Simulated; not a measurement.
# W2Rh6, PBE: a self-consistent calculation at fixed positions

Program: an electronic-structure code (development build), plane waves with its own PAW datasets. The cell is strained, with displaced atoms. It was generated, and needn't be a real material.

## Input

Lengths are in Å, energies in eV and positions fractional. Keys for the starting density, mixing and convergence are left out.

```yaml
crystal:
  lattice:
    - [5.366201, 0.020482, 0.019248]
    - [-2.665362, 4.460339, -0.010423]
    - [0.015355, -0.000736, 4.397112]
  atoms:
    - { symbol: W, position: [0.339971, 0.698607, 0.234418] }
    - { symbol: W, position: [0.670618, 0.351048, 0.741328] }
    - { symbol: Rh, position: [0.838052, 0.643418, 0.229573] }
    - { symbol: Rh, position: [0.171011, 0.837514, 0.69944] }
    - { symbol: Rh, position: [0.344925, 0.187449, 0.243635] }
    - { symbol: Rh, position: [0.172789, 0.350916, 0.792478] }
    - { symbol: Rh, position: [0.815432, 0.177336, 0.226407] }
    - { symbol: Rh, position: [0.687829, 0.823233, 0.762267] }
kpoints:
  mp_grid: { grid: [4, 4, 4], shift: [0.0, 0.0, 0.0] }
magnetization:
  spin_polarized: false
scf:
  occupations: { method: fermi_dirac }
  lower_state_search: "off"
hamiltonian:
  pseudopotentials: { kind: paw }
  xc: pbe
basis:
  ecutwfc: 420
```

## Result

- Free energy: -59186.3981 eV per cell, -7398.2998 eV per atom (its zero depends on the PAW datasets)
- Energy extrapolated to zero smearing: -59186.3019 eV per cell
- Valence electrons: 130
- k-points at the start of the run: 36
- Spin: not polarised

Electrons near each atom are the smooth valence density's integral over a sphere (radii in Å: W 1.40, Rh 1.40). The spheres may overlap, only waves up to 11 Å⁻¹ are summed, and the values aren't ionic charges.

| Atom | Electrons |
|---|---|
| W 1 | 12.84 |
| W 2 | 12.90 |
| Rh 3 | 16.99 |
| Rh 4 | 16.85 |
| Rh 5 | 16.87 |
| Rh 6 | 16.81 |
| Rh 7 | 16.92 |
| Rh 8 | 16.81 |

Long-wave Fourier components of the smooth valence density, as the integral over the cell of the density times exp(-iG·r), in electrons:

| h k l | d, Å | Re | Im |
|---|---|---|---|
| 1 0 0 | 4.617 | 2.21 | 1.76 |
| 1 -1 0 | 4.585 | 0.60 | -4.49 |
| 0 1 0 | 4.471 | -1.46 | 0.17 |
| 0 0 1 | 4.397 | 5.11 | -0.88 |
| 1 0 1 | 3.193 | 5.93 | 4.94 |
| 1 -1 1 | 3.184 | -4.26 | 12.5 |
| 1 0 -1 | 3.175 | -5.25 | 0.32 |
| 1 -1 -1 | 3.164 | 10.2 | 1.26 |
| 0 1 -1 | 3.135 | 5.19 | -3.92 |
| 0 1 1 | 3.134 | -11.5 | -4.63 |
| 2 -1 0 | 2.683 | -5.90 | 0.28 |
| 1 1 0 | 2.614 | -6.38 | 0.46 |
| 1 -2 0 | 2.597 | -6.57 | 1.46 |
| 2 0 0 | 2.308 | -31.9 | 1.86 |

This state isn't known to be the ground state.
